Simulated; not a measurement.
# Zr4N4, r2SCAN: a self-consistent calculation at fixed positions

Program: an electronic-structure code (development build), plane waves with its own PAW datasets. The cell is strained, with displaced atoms. It was generated, and needn't be a real material.

## Input

Lengths are in Å, energies in eV and positions fractional. Keys for the starting density, mixing and convergence are left out.

```yaml
crystal:
  lattice:
    - [-2.304584, -0.000755, 2.261361]
    - [2.33765, -4.573312, 2.295938]
    - [2.300633, 4.534785, 2.2559]
  atoms:
    - { symbol: Zr, position: [0.994041, 0.004816, 0.003296] }
    - { symbol: Zr, position: [0.954036, 0.491083, 0.491149] }
    - { symbol: Zr, position: [0.499402, 0.989301, 0.481174] }
    - { symbol: Zr, position: [0.51064, 0.475189, 0.019792] }
    - { symbol: "N", position: [0.000697, 0.228543, 0.745133] }
    - { symbol: "N", position: [0.024575, 0.748609, 0.266643] }
    - { symbol: "N", position: [0.475929, 0.21018, 0.187517] }
    - { symbol: "N", position: [0.515295, 0.744505, 0.734626] }
kpoints:
  mp_grid: { grid: [6, 4, 4], shift: [0.0, 0.5, 0.0] }
magnetization:
  spin_polarized: false
scf:
  occupations: { method: fermi_dirac, width: 0.0257 }
  lower_state_search: "off"
hamiltonian:
  pseudopotentials: { kind: paw }
  xc: r2scan
basis:
  ecutwfc: 500
```

## Result

- Free energy: -18333.2931 eV per cell, -2291.6616 eV per atom (its zero depends on the PAW datasets)
- Energy extrapolated to zero smearing: -18333.2909 eV per cell
- Valence electrons: 68
- k-points at the start of the run: 48
- Spin: not polarised

Electrons near each atom are the smooth valence density's integral over a sphere (radii in Å: Zr 1.40, N 1.02). The spheres may overlap, only waves up to 11 Å⁻¹ are summed, and the values aren't ionic charges.

| Atom | Electrons |
|---|---|
| Zr 1 | 10.61 |
| Zr 2 | 10.34 |
| Zr 3 | 10.41 |
| Zr 4 | 10.46 |
| N 5 | 5.01 |
| N 6 | 5.07 |
| N 7 | 5.22 |
| N 8 | 4.98 |

Long-wave Fourier components of the smooth valence density, as the integral over the cell of the density times exp(-iG·r), in electrons:

| h k l | d, Å | Re | Im |
|---|---|---|---|
| 0 1 0 | 5.319 | 1.60 | -1.45 |
| 0 0 1 | 5.260 | 0.66 | -2.60 |
| 0 1 -1 | 4.554 | 0.35 | -3.86 |
| 0 1 1 | 3.249 | 0.77 | -3.49 |
| 1 0 0 | 3.228 | -0.23 | 1.73 |
| 1 -1 0 | 2.778 | 0.08 | -1.71 |
| 1 0 -1 | 2.771 | 0.00 | -1.83 |
| 0 2 -1 | 2.763 | -0.41 | 1.68 |
| 1 1 0 | 2.741 | -0.22 | -1.98 |
| 0 1 -2 | 2.738 | 1.98 | -3.04 |
| 1 0 1 | 2.732 | -2.21 | -0.43 |
| 0 2 0 | 2.660 | 8.08 | -0.11 |
| 1 1 -1 | 2.634 | 7.49 | 2.72 |
| 1 -1 1 | 2.633 | 7.47 | 0.60 |

This state isn't known to be the ground state.
